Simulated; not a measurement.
# Ge2As2La, PBEsol: a self-consistent calculation at fixed positions

Program: an electronic-structure code (development build), plane waves with its own PAW datasets. The cell is a known structure type with other elements put in, then strained and with its atoms displaced. It was generated, and needn't be a real material.

## Input

Lengths are in Å, energies in eV and positions fractional. Keys for the starting density, mixing and convergence are left out.

```yaml
crystal:
  lattice:
    - [-0.001818, 4.654361, -0.007698]
    - [4.592046, -0.001818, 0.021653]
    - [2.269685, 2.335312, -5.381439]
  atoms:
    - { symbol: Ge, position: [0.362496, 0.360009, 0.268638] }
    - { symbol: Ge, position: [0.634429, 0.635551, 0.731497] }
    - { symbol: As, position: [0.748693, 0.243481, 0.499495] }
    - { symbol: As, position: [0.250804, 0.758964, 0.497585] }
    - { symbol: La, position: [0.989995, 0.997205, 0.006557] }
kpoints:
  mp_grid: { grid: [4, 4, 4], shift: [0.5, 0.5, 0.0] }
magnetization:
  spin_polarized: false
scf:
  occupations: { method: fermi_dirac, width: 0.0175 }
  lower_state_search: "off"
hamiltonian:
  pseudopotentials: { kind: paw }
  xc: pbesol
basis:
  ecutwfc: 420
```

## Result

- Free energy: -24295.1858 eV per cell, -4859.0372 eV per atom (its zero depends on the PAW datasets)
- Energy extrapolated to zero smearing: -24295.1826 eV per cell
- Valence electrons: 69
- k-points at the start of the run: 32
- Spin: not polarised

Electrons near each atom are the smooth valence density's integral over a sphere (radii in Å: Ge 1.40, As 1.40, La 1.40). The spheres may overlap, only waves up to 11 Å⁻¹ are summed, and the values aren't ionic charges.

| Atom | Electrons |
|---|---|
| Ge 1 | 12.89 |
| Ge 2 | 12.88 |
| As 3 | 14.10 |
| As 4 | 14.10 |
| La 5 | 8.12 |

Long-wave Fourier components of the smooth valence density, as its integral over the cell times exp(-iG·r), in electrons:

| h k l | d, Å | Re | Im |
|---|---|---|---|
| 0 0 1 | 5.388 | -21.3 | -0.56 |
| 1 0 1 | 4.278 | -9.03 | 0.00 |
| 1 0 0 | 4.268 | -8.87 | 0.26 |
| 0 1 0 | 4.239 | -7.33 | -0.10 |
| 0 1 1 | 4.210 | -10.3 | -0.36 |
| 1 -1 0 | 3.270 | 3.59 | -0.07 |
| 1 1 1 | 3.268 | 3.57 | 0.58 |
| 1 0 2 | 2.848 | 18.9 | 0.06 |
| 0 1 -1 | 2.842 | 18.0 | 0.45 |
| 1 0 -1 | 2.839 | 19.2 | 0.53 |
| 0 1 2 | 2.816 | 19.2 | -0.03 |
| 1 -1 1 | 2.807 | 20.3 | 0.38 |
| 1 1 0 | 2.799 | 19.9 | 0.10 |
| 1 1 2 | 2.789 | 21.0 | 0.18 |

This state isn't known to be the ground state.
